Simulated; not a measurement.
# BrBeAs3, r2SCAN: a self-consistent calculation at fixed positions

Program: an electronic-structure code (development build), plane waves with its own PAW datasets. The cell is a known structure type with other elements put in, at an estimated volume, with no exact symmetry. It was generated, and needn't be a real material.

## Input

Lengths are in Å, energies in eV and positions fractional. Keys for the starting density, mixing and convergence are left out.

```yaml
crystal:
  lattice:
    - [4.01937913, 0.03916998, -0.0264503]
    - [0.03916998, 3.97902319, 0.05963715]
    - [-0.0264503, 0.05963715, 4.14800735]
  atoms:
    - { symbol: Br, position: [0.494118, 0.514492, 0.497473] }
    - { symbol: Be, position: [0.009836, 0.007476, 0.994594] }
    - { symbol: As, position: [0.000118, 0.008895, 0.494193] }
    - { symbol: As, position: [0.492208, 0.002028, 0.99088] }
    - { symbol: As, position: [0.990977, 0.510876, 0.985714] }
kpoints:
  mp_grid: { grid: [5, 5, 4], shift: [0.5, 0.5, 0.0] }
magnetization:
  spin_polarized: false
scf:
  occupations: { method: fermi_dirac, width: 0.0619 }
  lower_state_search: "off"
hamiltonian:
  pseudopotentials: { kind: paw }
  xc: r2scan
basis:
  ecutwfc: 500
```

## Result

- Free energy: -17472.7649 eV per cell, -3494.5530 eV per atom (its zero depends on the PAW datasets)
- Energy extrapolated to zero smearing: -17472.7489 eV per cell
- Valence electrons: 54
- k-points at the start of the run: 51
- Spin: not polarised

Electrons near each atom are the smooth valence density's integral over a sphere (radii in Å: Br 1.40, Be 1.31, As 1.40). The spheres may overlap, only waves up to 11 Å⁻¹ are summed, and the values aren't ionic charges.

| Atom | Electrons |
|---|---|
| Br 1 | 6.32 |
| Be 2 | 4.05 |
| As 3 | 14.34 |
| As 4 | 14.42 |
| As 5 | 14.44 |

Long-wave Fourier components of the smooth valence density, as its integral over the cell times exp(-iG·r), in electrons:

| h k l | d, Å | Re | Im |
|---|---|---|---|
| 0 0 1 | 4.146 | 8.67 | 1.29 |
| 1 0 0 | 4.019 | 8.66 | -0.15 |
| 0 1 0 | 3.977 | 8.65 | 0.32 |
| 0 1 1 | 2.914 | -6.49 | 0.22 |
| 1 0 -1 | 2.905 | -6.47 | 0.10 |
| 1 0 1 | 2.866 | -6.50 | 0.15 |
| 1 1 0 | 2.855 | -6.52 | -1.00 |
| 0 1 -1 | 2.829 | -6.33 | 1.41 |
| 1 -1 0 | 2.799 | -6.42 | -0.97 |
| 1 1 1 | 2.365 | -26.3 | -1.25 |
| 1 -1 -1 | 2.353 | -26.3 | -0.69 |
| 1 1 -1 | 2.339 | -26.0 | 1.84 |
| 1 -1 1 | 2.288 | -25.3 | -3.67 |
| 0 0 2 | 2.073 | 23.2 | 2.75 |

This state isn't known to be the ground state.
